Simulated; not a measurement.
# Co2Br4, PBE with spin-orbit coupling: a self-consistent calculation at fixed positions

Program: an electronic-structure code (development build), plane waves with its own PAW datasets. The cell is strained, with displaced atoms. It was generated, and needn't be a real material.

## Input

Lengths are in Å, energies in eV and positions fractional. Keys for the starting density, mixing and convergence are left out.

```yaml
crystal:
  lattice:
    - [5.744147, 3.308246, 0.094667]
    - [-1.960763, 3.388003, -0.030429]
    - [0.103502, 0.001614, 6.301128]
  atoms:
    - { symbol: Co, position: [0.032568, 0.972381, 0.967551] }
    - { symbol: Co, position: [0.530702, 0.496103, 0.028734] }
    - { symbol: Br, position: [0.121434, 0.461888, 0.322764] }
    - { symbol: Br, position: [0.709717, 0.967065, 0.254447] }
    - { symbol: Br, position: [0.348101, 0.020673, 0.762807] }
    - { symbol: Br, position: [0.820765, 0.453903, 0.710409] }
kpoints:
  mp_grid: { grid: [3, 5, 3], shift: [0.5, 0.5, 0.0] }
magnetization:
  noncollinear: true
  spin_orbit: true
scf:
  occupations: { method: gaussian, width: 0.0258 }
hamiltonian:
  pseudopotentials: { kind: paw_fr }
  xc: pbe
basis:
  ecutwfc: 420
```

## Result

- Free energy: -21384.6609 eV per cell, -3564.1101 eV per atom (its zero depends on the PAW datasets)
- Energy extrapolated to zero smearing: -21384.6561 eV per cell
- Valence electrons: 62
- k-points at the start of the run: 23
- Spin: spinor wavefunctions, with every site's spin moment under 0.01 μB

Electrons near each atom are the smooth valence density's integral over a sphere (radii in Å: Co 1.39, Br 1.40). The spheres may overlap, only waves up to 11 Å⁻¹ are summed, and the values aren't ionic charges.

| Atom | Electrons |
|---|---|
| Co 1 | 15.91 |
| Co 2 | 15.87 |
| Br 3 | 5.92 |
| Br 4 | 5.96 |
| Br 5 | 5.98 |
| Br 6 | 5.91 |

Long-wave Fourier components of the smooth valence density, as the integral over the cell of the density times exp(-iG·r), in electrons:

| h k l | d, Å | Re | Im |
|---|---|---|---|
| 1 0 0 | 6.627 | 1.89 | 1.90 |
| 0 0 1 | 6.299 | 27.0 | 0.71 |
| 1 0 1 | 4.632 | 0.07 | 2.66 |
| 1 0 -1 | 4.502 | -4.64 | -2.96 |
| 0 1 0 | 3.914 | -0.08 | 0.22 |
| 1 -1 0 | 3.373 | 19.3 | -6.99 |
| 1 1 0 | 3.368 | 18.8 | -3.77 |
| 0 1 -1 | 3.348 | 1.36 | -2.42 |
| 2 0 0 | 3.313 | 18.1 | -9.41 |
| 0 1 1 | 3.301 | 2.93 | 7.20 |
| 0 0 2 | 3.149 | 13.0 | 2.28 |
| 1 -1 1 | 3.009 | 34.3 | -9.46 |
| 1 1 1 | 2.971 | 33.3 | -1.20 |
| 1 1 -1 | 2.969 | 17.2 | -4.12 |

A later search on this cell and these settings reached a state 356 meV per atom lower, so the state above isn't the ground state.
